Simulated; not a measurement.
# Y12Ga12Mg12, r2SCAN: a self-consistent calculation at fixed positions

Program: an electronic-structure code (development build), plane waves with its own PAW datasets. The cell is strained, with displaced atoms. It was generated, and needn't be a real material.

## Input

Lengths are in Å, energies in eV and positions fractional. Keys for the starting density, mixing and convergence are left out.

```yaml
crystal:
  lattice:
    - [10.756829, 6.41855, -4.336891]
    - [-3.555121, 6.497404, 4.524387]
    - [3.587469, -6.384417, 4.390083]
  atoms:
    - { symbol: "Y", position: [0.319025, 0.759195, 0.040581] }
    - { symbol: "Y", position: [0.279165, 0.284987, 0.561725] }
    - { symbol: "Y", position: [0.777247, 0.261553, 0.027808] }
    - { symbol: "Y", position: [0.800605, 0.736975, 0.525491] }
    - { symbol: "Y", position: [0.223689, 0.466541, 0.251518] }
    - { symbol: "Y", position: [0.231605, 0.993467, 0.786057] }
    - { symbol: "Y", position: [0.712089, 0.996888, 0.202977] }
    - { symbol: "Y", position: [0.715688, 0.486998, 0.747143] }
    - { symbol: "Y", position: [0.988795, 0.058368, 0.485837] }
    - { symbol: "Y", position: [0.013749, 0.535581, 0.952866] }
    - { symbol: "Y", position: [0.487629, 0.514388, 0.417388] }
    - { symbol: "Y", position: [0.502039, 0.065723, 0.963963] }
    - { symbol: Ga, position: [0.165929, 0.827063, 0.296227] }
    - { symbol: Ga, position: [0.146039, 0.354924, 0.862195] }
    - { symbol: Ga, position: [0.677774, 0.341294, 0.307785] }
    - { symbol: Ga, position: [0.664065, 0.776249, 0.81941] }
    - { symbol: Ga, position: [0.337235, 0.179586, 0.16726] }
    - { symbol: Ga, position: [0.331373, 0.674256, 0.649749] }
    - { symbol: Ga, position: [0.809196, 0.663802, 0.151587] }
    - { symbol: Ga, position: [0.865992, 0.193281, 0.70474] }
    - { symbol: Ga, position: [0.000581, 0.264745, 0.289024] }
    - { symbol: Ga, position: [0.992418, 0.76851, 0.758733] }
    - { symbol: Ga, position: [0.507416, 0.745939, 0.228791] }
    - { symbol: Ga, position: [0.486035, 0.245807, 0.739866] }
    - { symbol: Mg, position: [0.137258, 0.018547, 0.163628] }
    - { symbol: Mg, position: [0.114868, 0.494241, 0.602845] }
    - { symbol: Mg, position: [0.634274, 0.47434, 0.102034] }
    - { symbol: Mg, position: [0.61393, 0.003796, 0.644964] }
    - { symbol: Mg, position: [0.386881, 0.353202, 0.001515] }
    - { symbol: Mg, position: [0.403709, 0.885288, 0.520961] }
    - { symbol: Mg, position: [0.898376, 0.90884, 0.992744] }
    - { symbol: Mg, position: [0.867974, 0.378887, 0.49745] }
    - { symbol: Mg, position: [0.019206, 0.623812, 0.397998] }
    - { symbol: Mg, position: [0.995752, 0.11139, 0.878803] }
    - { symbol: Mg, position: [0.519007, 0.179265, 0.402013] }
    - { symbol: Mg, position: [0.528799, 0.643172, 0.901527] }
kpoints:
  mp_grid: { grid: [2, 3, 3], shift: [0.5, 0.0, 0.5] }
magnetization:
  spin_polarized: false
scf:
  occupations: { method: fermi_dirac, width: 0.0714 }
  lower_state_search: "off"
hamiltonian:
  pseudopotentials: { kind: paw }
  xc: r2scan
basis:
  ecutwfc: 500
```

## Result

- Free energy: -114928.4371 eV per cell, -3192.4566 eV per atom (its zero depends on the PAW datasets)
- Energy extrapolated to zero smearing: -114928.3455 eV per cell
- Valence electrons: 408
- k-points at the start of the run: 9
- Spin: not polarised

Electrons near each atom are the smooth valence density's integral over a sphere (radii in Å: Y 1.40, Ga 1.40, Mg 1.40). The spheres may overlap, only waves up to 11 Å⁻¹ are summed, and the values aren't ionic charges.

| Atom | Electrons |
|---|---|
| Y 1 | 8.77 |
| Y 2 | 8.77 |
| Y 3 | 8.87 |
| Y 4 | 8.80 |
| Y 5 | 8.82 |
| Y 6 | 8.78 |
| Y 7 | 8.87 |
| Y 8 | 8.91 |
| Y 9 | 8.83 |
| Y 10 | 8.90 |
| Y 11 | 8.87 |
| Y 12 | 8.89 |
| Ga 13 | 12.06 |
| Ga 14 | 12.23 |
| Ga 15 | 12.35 |
| Ga 16 | 12.30 |
| Ga 17 | 12.32 |
| Ga 18 | 12.14 |
| Ga 19 | 12.09 |
| Ga 20 | 12.21 |
| Ga 21 | 12.13 |
| Ga 22 | 12.18 |
| Ga 23 | 12.10 |
| Ga 24 | 12.14 |
| Mg 25 | 9.04 |
| Mg 26 | 9.08 |
| Mg 27 | 9.22 |
| Mg 28 | 8.93 |
| Mg 29 | 9.14 |
| Mg 30 | 9.01 |
| Mg 31 | 9.05 |
| Mg 32 | 9.08 |
| Mg 33 | 8.92 |
| Mg 34 | 9.13 |
| Mg 35 | 8.95 |
| Mg 36 | 9.12 |

Long-wave Fourier components of the smooth valence density, as the integral over the cell of the density times exp(-iG·r), in electrons:

| h k l | d, Å | Re | Im |
|---|---|---|---|
| 1 0 0 | 12.560 | -1.75 | 2.93 |
| 0 1 0 | 7.419 | -11.2 | -10.8 |
| 0 1 -1 | 7.359 | 11.5 | -3.59 |
| 1 -1 0 | 7.279 | 3.36 | -2.28 |
| 1 0 -1 | 7.247 | -3.80 | -0.79 |
| 0 0 1 | 7.239 | 10.4 | 0.99 |
| 1 1 -1 | 6.448 | 5.55 | 8.50 |
| 2 0 0 | 6.280 | 17.2 | -0.43 |
| 1 -1 1 | 6.256 | 11.8 | -2.76 |
| 1 1 0 | 5.760 | -1.03 | -7.85 |
| 2 0 -1 | 5.619 | 0.97 | -19.9 |
| 1 0 1 | 5.607 | -10.6 | 11.0 |
| 2 -1 0 | 5.568 | 5.99 | 15.6 |
| 2 1 -1 | 4.861 | 3.31 | 3.12 |

This state isn't known to be the ground state.
